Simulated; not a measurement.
# O6MgSr2, PBE: a self-consistent calculation at fixed positions

Program: an electronic-structure code (development build), plane waves with its own PAW datasets. The cell is a crystal's, with a point defect. It was generated, and needn't be a real material.

## Input

Lengths are in Å, energies in eV and positions fractional. Keys for the starting density, mixing and convergence are left out.

```yaml
crystal:
  lattice:
    - [-0.03048, 5.630584, 0.025976]
    - [5.653114, -0.03048, -0.107087]
    - [2.887471, 2.78158, -4.060529]
  atoms:
    - { symbol: O, position: [0.293855, 0.282066, 0.947288] }
    - { symbol: O, position: [0.230959, 0.789911, 0.990206] }
    - { symbol: O, position: [0.720438, 0.774795, 0.982177] }
    - { symbol: O, position: [0.726527, 0.243843, 0.021966] }
    - { symbol: Mg, position: [0.503765, 0.50074, 0.007461] }
    - { symbol: O, position: [0.239275, 0.253965, 0.495094] }
    - { symbol: O, position: [0.792163, 0.748233, 0.460521] }
    - { symbol: Sr, position: [0.742136, 0.237019, 0.526608] }
    - { symbol: Sr, position: [0.224944, 0.808954, 0.4798] }
kpoints:
  mp_grid: { grid: [4, 4, 5], shift: [0.5, 0.0, 0.5] }
magnetization:
  spin_polarized: false
scf:
  occupations: { method: fermi_dirac }
  lower_state_search: "off"
hamiltonian:
  pseudopotentials: { kind: paw }
  xc: pbe
basis:
  ecutwfc: 420
```

## Result

- Free energy: -12410.6839 eV per cell, -1378.9649 eV per atom (its zero depends on the PAW datasets)
- Energy extrapolated to zero smearing: -12410.4173 eV per cell
- Valence electrons: 66
- k-points at the start of the run: 40
- Spin: not polarised

Electrons near each atom are the smooth valence density's integral over a sphere (radii in Å: O 0.95, Mg 1.40, Sr 1.40). The spheres may overlap, only waves up to 11 Å⁻¹ are summed, and the values aren't ionic charges.

| Atom | Electrons |
|---|---|
| O 1 | 5.39 |
| O 2 | 5.31 |
| O 3 | 5.44 |
| O 4 | 5.40 |
| Mg 5 | 10.30 |
| O 6 | 5.41 |
| O 7 | 5.34 |
| Sr 8 | 8.01 |
| Sr 9 | 8.03 |

Long-wave Fourier components of the smooth valence density, as its integral over the cell times exp(-iG·r), in electrons:

| h k l | d, Å | Re | Im |
|---|---|---|---|
| 0 1 1 | 4.706 | -6.58 | 0.76 |
| 1 0 0 | 4.630 | -8.38 | 0.23 |
| 1 0 1 | 4.592 | -11.9 | 0.32 |
| 0 1 0 | 4.542 | -4.12 | -0.59 |
| 0 0 1 | 4.018 | 5.84 | 0.31 |
| 1 -1 0 | 4.009 | 6.68 | -5.05 |
| 1 1 1 | 3.967 | 5.97 | 0.41 |
| 1 -1 -1 | 2.886 | 7.41 | 1.36 |
| 1 1 2 | 2.852 | 7.40 | -5.33 |
| 0 2 1 | 2.825 | 6.66 | 1.35 |
| 2 0 1 | 2.815 | 7.21 | -2.55 |
| 1 1 0 | 2.795 | 7.31 | 2.39 |
| 1 -1 1 | 2.792 | 5.94 | 2.21 |
| 0 1 2 | 2.457 | -7.59 | 0.73 |

This state isn't known to be the ground state.
